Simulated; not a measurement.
# Ge4Tl4, PBEsol: a self-consistent calculation at fixed positions

Program: an electronic-structure code (development build), plane waves with its own PAW datasets. The cell is a known structure type with other elements put in, then strained and with its atoms displaced. It was generated, and needn't be a real material.

## Input

Lengths are in Å, energies in eV and positions fractional. Keys for the starting density, mixing and convergence are left out.

```yaml
crystal:
  lattice:
    - [4.515297, -0.090696, 0.015261]
    - [2.394578, -6.825998, -0.006838]
    - [-0.022579, -0.014179, -6.681053]
  atoms:
    - { symbol: Ge, position: [0.445905, 0.199547, 0.490766] }
    - { symbol: Ge, position: [0.630271, 0.778215, 0.930074] }
    - { symbol: Ge, position: [0.582089, 0.821476, 0.507978] }
    - { symbol: Ge, position: [0.426069, 0.169585, 0.046268] }
    - { symbol: Tl, position: [0.052686, 0.939077, 0.273647] }
    - { symbol: Tl, position: [0.929509, 0.084292, 0.743589] }
    - { symbol: Tl, position: [0.200001, 0.512007, 0.738632] }
    - { symbol: Tl, position: [0.794859, 0.455938, 0.28593] }
kpoints:
  mp_grid: { grid: [4, 3, 3], shift: [0.5, 0.5, 0.5] }
magnetization:
  spin_polarized: false
scf:
  occupations: { method: cold, width: 0.0271 }
  lower_state_search: "off"
hamiltonian:
  pseudopotentials: { kind: paw }
  xc: pbesol
basis:
  ecutwfc: 420
```

## Result

- Free energy: -62194.2880 eV per cell, -7774.2860 eV per atom (its zero depends on the PAW datasets)
- Energy extrapolated to zero smearing: -62194.2883 eV per cell
- Valence electrons: 108
- k-points at the start of the run: 18
- Spin: not polarised

Electrons near each atom are the smooth valence density's integral over a sphere (radii in Å: Ge 1.40, Tl 1.40). The spheres may overlap, only waves up to 11 Å⁻¹ are summed, and the values aren't ionic charges.

| Atom | Electrons |
|---|---|
| Ge 1 | 12.90 |
| Ge 2 | 12.62 |
| Ge 3 | 12.81 |
| Ge 4 | 12.65 |
| Tl 5 | 11.31 |
| Tl 6 | 11.33 |
| Tl 7 | 11.27 |
| Tl 8 | 11.25 |

Long-wave Fourier components of the smooth valence density, as its integral over the cell times exp(-iG·r), in electrons:

| h k l | d, Å | Re | Im |
|---|---|---|---|
| 0 1 0 | 6.777 | 16.1 | -2.94 |
| 0 0 1 | 6.681 | -7.12 | 2.04 |
| 0 1 1 | 4.768 | -4.17 | -0.39 |
| 0 1 -1 | 4.747 | 3.52 | 3.21 |
| 1 1 0 | 4.334 | -19.0 | 2.19 |
| 1 0 0 | 4.231 | -16.0 | 6.05 |
| 1 1 -1 | 3.645 | 7.33 | 2.59 |
| 1 1 1 | 3.627 | -12.5 | -3.78 |
| 1 0 -1 | 3.587 | -2.72 | 0.01 |
| 1 0 1 | 3.562 | 5.58 | -0.39 |
| 0 2 0 | 3.388 | -6.11 | -1.65 |
| 0 0 2 | 3.340 | 5.87 | 6.30 |
| 1 2 0 | 3.259 | 24.2 | -2.24 |
| 1 -1 0 | 3.130 | 9.33 | -0.18 |

This state isn't known to be the ground state.
